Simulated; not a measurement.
# O6Ba2Co2, PBE: a self-consistent calculation at fixed positions

Program: an electronic-structure code (development build), plane waves with its own PAW datasets. The cell is strained, with displaced atoms. It was generated, and needn't be a real material.

## Input

Lengths are in Å, energies in eV and positions fractional. Keys for the starting density, mixing and convergence are left out.

```yaml
crystal:
  lattice:
    - [2.760866, 4.780697, -4.8e-05]
    - [-2.76125, 4.780918, 0.000329]
    - [-0.000325, 0.00014, 4.760115]
  atoms:
    - { symbol: O, position: [0.853863, 0.825703, 0.250641] }
    - { symbol: O, position: [0.172811, 0.673939, 0.749541] }
    - { symbol: O, position: [0.345841, 0.839958, 0.265038] }
    - { symbol: O, position: [0.180128, 0.163312, 0.763148] }
    - { symbol: O, position: [0.841895, 0.331694, 0.257102] }
    - { symbol: O, position: [0.664153, 0.1631, 0.758994] }
    - { symbol: Ba, position: [0.332092, 0.321001, 0.232682] }
    - { symbol: Ba, position: [0.666474, 0.664232, 0.758932] }
    - { symbol: Co, position: [0.978493, 0.005472, 0.995019] }
    - { symbol: Co, position: [0.007969, 0.986127, 0.51377] }
kpoints:
  mp_grid: { grid: [4, 4, 4], shift: [0.0, 0.0, 0.0] }
magnetization:
  spin_polarized: false
scf:
  occupations: { method: fermi_dirac }
  lower_state_search: "off"
hamiltonian:
  pseudopotentials: { kind: paw }
  xc: pbe
basis:
  ecutwfc: 420
```

## Result

- Free energy: -25557.5524 eV per cell, -2555.7552 eV per atom (its zero depends on the PAW datasets)
- Energy extrapolated to zero smearing: -25557.4077 eV per cell
- Valence electrons: 90
- k-points at the start of the run: 36
- Spin: not polarised

Electrons near each atom are the smooth valence density's integral over a sphere (radii in Å: O 0.95, Ba 1.40, Co 1.39). The spheres may overlap, only waves up to 11 Å⁻¹ are summed, and the values aren't ionic charges.

| Atom | Electrons |
|---|---|
| O 1 | 5.60 |
| O 2 | 5.60 |
| O 3 | 5.54 |
| O 4 | 5.56 |
| O 5 | 5.56 |
| O 6 | 5.60 |
| Ba 7 | 7.41 |
| Ba 8 | 7.41 |
| Co 9 | 17.54 |
| Co 10 | 17.49 |

Long-wave Fourier components of the smooth valence density, as its integral over the cell times exp(-iG·r), in electrons:

| h k l | d, Å | Re | Im |
|---|---|---|---|
| 0 1 0 | 4.782 | 29.2 | 0.70 |
| 1 0 0 | 4.782 | 28.2 | 0.52 |
| 1 1 0 | 4.781 | 27.6 | 1.46 |
| 0 0 1 | 4.760 | 1.04 | 1.73 |
| 0 1 1 | 3.374 | 0.49 | -1.03 |
| 1 0 -1 | 3.374 | -1.26 | 1.76 |
| 0 1 -1 | 3.373 | -0.55 | -4.16 |
| 1 0 1 | 3.373 | 0.77 | 2.82 |
| 1 1 1 | 3.373 | -2.17 | 3.66 |
| 1 1 -1 | 3.373 | 0.65 | -0.67 |
| 1 -1 0 | 2.761 | 20.7 | -0.61 |
| 1 2 0 | 2.760 | 20.9 | 3.42 |
| 2 1 0 | 2.760 | 20.9 | 4.16 |
| 0 2 0 | 2.391 | 8.22 | 0.89 |

This state isn't known to be the ground state.
